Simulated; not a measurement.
# Pd6Ga2Lu2, r2SCAN: a self-consistent calculation at fixed positions

Program: an electronic-structure code (development build), plane waves with its own PAW datasets. The cell is a slab in vacuum. It was generated, and needn't be a real material.

## Input

Lengths are in Å, energies in eV and positions fractional. Keys for the starting density, mixing and convergence are left out.

```yaml
crystal:
  lattice:
    - [4.436271, 0.0, 0.0]
    - [-0.00582, -4.445742, 0.0]
    - [0.0, 0.0, 23.58720164]
  atoms:
    - { symbol: Pd, position: [0.031204, 0.479479, 0.4525214], spin: 1.0 }
    - { symbol: Pd, position: [0.987396, 0.541498, 0.63468253], spin: 1.0 }
    - { symbol: Pd, position: [0.548432, 0.516496, 0.36036492], spin: 1.0 }
    - { symbol: Pd, position: [0.537048, 0.553409, 0.54270016], spin: 1.0 }
    - { symbol: Pd, position: [0.496773, 0.974417, 0.44549892], spin: 1.0 }
    - { symbol: Pd, position: [0.505883, 0.97223, 0.63963508], spin: 1.0 }
    - { symbol: Ga, position: [0.509497, 0.493265, 0.44494979] }
    - { symbol: Ga, position: [0.496219, 0.470261, 0.63444719] }
    - { symbol: Lu, position: [0.041739, 0.936591, 0.36085075] }
    - { symbol: Lu, position: [0.999192, 0.040792, 0.54314057] }
kpoints:
  mp_grid: { grid: [4, 4, 1], shift: [0.5, 0.0, 0.0] }
magnetization:
  spin_polarized: true
scf:
  occupations: { method: fermi_dirac }
hamiltonian:
  pseudopotentials: { kind: paw }
  xc: r2scan
efield:
  axis: 3
  dipole_correction: true
basis:
  ecutwfc: 500
```

## Result

- Free energy: -78981.5263 eV per cell, -7898.1526 eV per atom (its zero depends on the PAW datasets)
- Energy extrapolated to zero smearing: -78981.4498 eV per cell
- Valence electrons: 184
- k-points at the start of the run: 8
- Spin: collinear, with every site's spin moment under 0.01 μB

Electrons near each atom are the smooth valence density's integral over a sphere (radii in Å: Pd 1.40, Ga 1.40, Lu 1.40). The spheres may overlap, only waves up to 11 Å⁻¹ are summed, and the values aren't ionic charges.

| Atom | Electrons |
|---|---|
| Pd 1 | 17.64 |
| Pd 2 | 17.48 |
| Pd 3 | 17.62 |
| Pd 4 | 17.55 |
| Pd 5 | 17.65 |
| Pd 6 | 17.47 |
| Ga 7 | 14.14 |
| Ga 8 | 13.28 |
| Lu 9 | 22.67 |
| Lu 10 | 22.65 |

Long-wave Fourier components of the smooth valence density, as its integral over the cell times exp(-iG·r), in electrons:

| h k l | d, Å | Re | Im |
|---|---|---|---|
| 0 0 1 | 23.587 | -146 | -0.22 |
| 0 0 2 | 11.794 | 59.1 | 1.47 |
| 0 0 3 | 7.862 | 20.3 | -4.12 |
| 0 0 4 | 5.897 | -48.2 | 7.27 |
| 0 0 5 | 4.717 | 23.7 | -8.90 |
| 0 1 0 | 4.446 | -11.0 | 13.4 |
| 1 0 0 | 4.436 | -10.0 | 1.55 |
| 0 1 1 | 4.369 | 13.2 | -14.2 |
| 0 1 -1 | 4.369 | 4.87 | -2.71 |
| 1 0 1 | 4.360 | 3.94 | -7.76 |
| 1 0 -1 | 4.360 | 10.7 | 5.16 |
| 0 1 2 | 4.160 | -9.49 | 2.71 |
| 0 1 -2 | 4.160 | 1.17 | -8.02 |
| 1 0 2 | 4.152 | 4.26 | 5.50 |

This state isn't known to be the ground state.
